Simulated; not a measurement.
# Ag2S2Tl, ωPBEh: a self-consistent calculation at fixed positions

Program: an electronic-structure code (development build), plane waves with its own PAW datasets. The cell is a known structure type with other elements put in, at an estimated volume. It was generated, and needn't be a real material.

## Input

Lengths are in Å, energies in eV and positions fractional. Keys for the starting density, mixing and convergence are left out.

```yaml
crystal:
  lattice:
    - [0.0, 4.030492, 0.0]
    - [4.030492, 0.0, 0.0]
    - [2.015246, 2.015246, -6.786575]
  atoms:
    - { symbol: Ag, position: [0.75, 0.25, 0.5] }
    - { symbol: Ag, position: [0.25, 0.75, 0.5] }
    - { symbol: S, position: [0.36, 0.36, 0.28] }
    - { symbol: S, position: [0.64, 0.64, 0.72] }
    - { symbol: Tl, position: [0.0, 0.0, 0.0] }
kpoints:
  mp_grid: { grid: [3, 3, 2], shift: [0, 0, 0] }
magnetization:
  spin_polarized: false
scf:
  occupations: { method: fermi_dirac }
hamiltonian:
  pseudopotentials: { kind: paw }
  xc: wpbeh
basis:
  ecutwfc: 420
```

## Result

The hybrid ran on the mesh above. Its free energy and density were then corrected to a 5×5×3 mesh, by adding the change that a PBE run showed between the two meshes.

- Free energy: -28424.5555 eV per cell, -5684.9111 eV per atom (its zero depends on the PAW datasets)
- Valence electrons: 63
- k-points at the start of the run: 8
- Spin: not polarised

Electrons near each atom are the smooth valence density's integral over a sphere (radii in Å: Ag 1.40, S 1.32, Tl 1.40). The spheres may overlap, only waves up to 11 Å⁻¹ are summed, and the values aren't ionic charges.

| Atom | Electrons |
|---|---|
| Ag 1 | 18.24 |
| Ag 2 | 18.24 |
| S 3 | 5.33 |
| S 4 | 5.33 |
| Tl 5 | 11.10 |

Long-wave Fourier components of the smooth valence density, as its integral over the cell times exp(-iG·r), in electrons:

| h k l | d, Å | Re | Im |
|---|---|---|---|
| 0 0 1 | 6.787 | -25.4 | 0.00 |
| 0 1 0 | 3.864 | 3.86 | 0.00 |
| 0 1 1 | 3.864 | 3.86 | 0.00 |
| 1 0 0 | 3.864 | 3.86 | 0.00 |
| 1 0 1 | 3.864 | 3.86 | 0.00 |
| 0 0 2 | 3.393 | 29.3 | 0.00 |
| 0 1 2 | 3.010 | 11.5 | 0.00 |
| 0 1 -1 | 3.010 | 11.5 | 0.00 |
| 1 0 2 | 3.010 | 11.5 | 0.00 |
| 1 0 -1 | 3.010 | 11.5 | 0.00 |
| 1 1 1 | 2.850 | -13.0 | 0.00 |
| 1 -1 0 | 2.850 | -13.0 | 0.00 |
| 1 1 0 | 2.628 | 28.0 | 0.00 |
| 1 1 2 | 2.628 | 28.0 | 0.00 |

This state isn't known to be the ground state.
